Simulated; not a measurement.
# Gd2PtSi4Al5, a composed functional: a self-consistent calculation at fixed positions

Program: an electronic-structure code (development build), plane waves with its own PAW datasets. The cell is a crystal's, with a point defect. It was generated, and needn't be a real material.

## Input

Lengths are in Å, energies in eV and positions fractional. Keys for the starting density, mixing and convergence are left out.

```yaml
crystal:
  lattice:
    - [4.234174, -0.005014, 0.004409]
    - [-2.121429, 3.664122, -0.005182]
    - [-2.100511, 1.208985, 17.227356]
  atoms:
    - { symbol: Gd, position: [0.444573, 0.536291, 0.302696] }
    - { symbol: Gd, position: [0.594285, 0.474263, 0.703686] }
    - { symbol: Pt, position: [0.037388, 0.020755, 0.998558] }
    - { symbol: Si, position: [0.148716, 0.895726, 0.405924] }
    - { symbol: Si, position: [0.882412, 0.140364, 0.595278] }
    - { symbol: Si, position: [0.735317, 0.270935, 0.199158] }
    - { symbol: Si, position: [0.247862, 0.726429, 0.796404] }
    - { symbol: Al, position: [0.163397, 0.813499, 0.5526] }
    - { symbol: Al, position: [0.67983, 0.308981, 0.047696] }
    - { symbol: Al, position: [0.327499, 0.70298, 0.949005] }
    - { symbol: Al, position: [0.042176, 0.94602, 0.151391] }
    - { symbol: Al, position: [0.958273, 0.043649, 0.849579] }
kpoints:
  mp_grid: { grid: [5, 5, 1], shift: [0.5, 0.5, 0.5] }
magnetization:
  spin_polarized: false
scf:
  occupations: { method: fermi_dirac }
  lower_state_search: standard
hamiltonian:
  pseudopotentials: { kind: paw }
  xc: { exchange: r2scan, correlation: pbesol }
basis:
  ecutwfc: 500
```

## Result

- Free energy: -36532.1367 eV per cell, -3044.3447 eV per atom (its zero depends on the PAW datasets)
- Energy extrapolated to zero smearing: -36531.9893 eV per cell
- Valence electrons: 85
- k-points at the start of the run: 13
- Spin: not polarised

Electrons near each atom are the smooth valence density's integral over a sphere (radii in Å: Gd 1.40, Pt 1.40, Si 1.40, Al 1.40). The spheres may overlap, only waves up to 11 Å⁻¹ are summed, and the values aren't ionic charges.

| Atom | Electrons |
|---|---|
| Gd 1 | 15.81 |
| Gd 2 | 15.84 |
| Pt 3 | 17.32 |
| Si 4 | 3.02 |
| Si 5 | 3.33 |
| Si 6 | 3.46 |
| Si 7 | 3.49 |
| Al 8 | 2.06 |
| Al 9 | 2.19 |
| Al 10 | 2.18 |
| Al 11 | 2.06 |
| Al 12 | 2.09 |

Long-wave Fourier components of the smooth valence density, as its integral over the cell times exp(-iG·r), in electrons:

| h k l | d, Å | Re | Im |
|---|---|---|---|
| 0 0 1 | 17.230 | 8.90 | 1.41 |
| 0 0 2 | 8.615 | -8.69 | -0.23 |
| 0 0 3 | 5.744 | 34.0 | 0.46 |
| 0 0 4 | 4.308 | 20.1 | -1.26 |
| 1 -1 -1 | 3.659 | -4.57 | 0.71 |
| 1 0 0 | 3.653 | -5.36 | -1.29 |
| 0 1 0 | 3.653 | -7.60 | -0.33 |
| 1 -1 0 | 3.634 | 27.8 | -3.96 |
| 1 0 -1 | 3.625 | 24.8 | -4.39 |
| 0 1 1 | 3.625 | 19.8 | -2.68 |
| 1 -1 -2 | 3.527 | 5.87 | -2.05 |
| 0 1 -1 | 3.524 | 15.5 | -2.22 |
| 1 0 1 | 3.524 | 8.56 | -0.94 |
| 1 -1 1 | 3.461 | 16.4 | -1.82 |

This state isn't known to be the ground state.
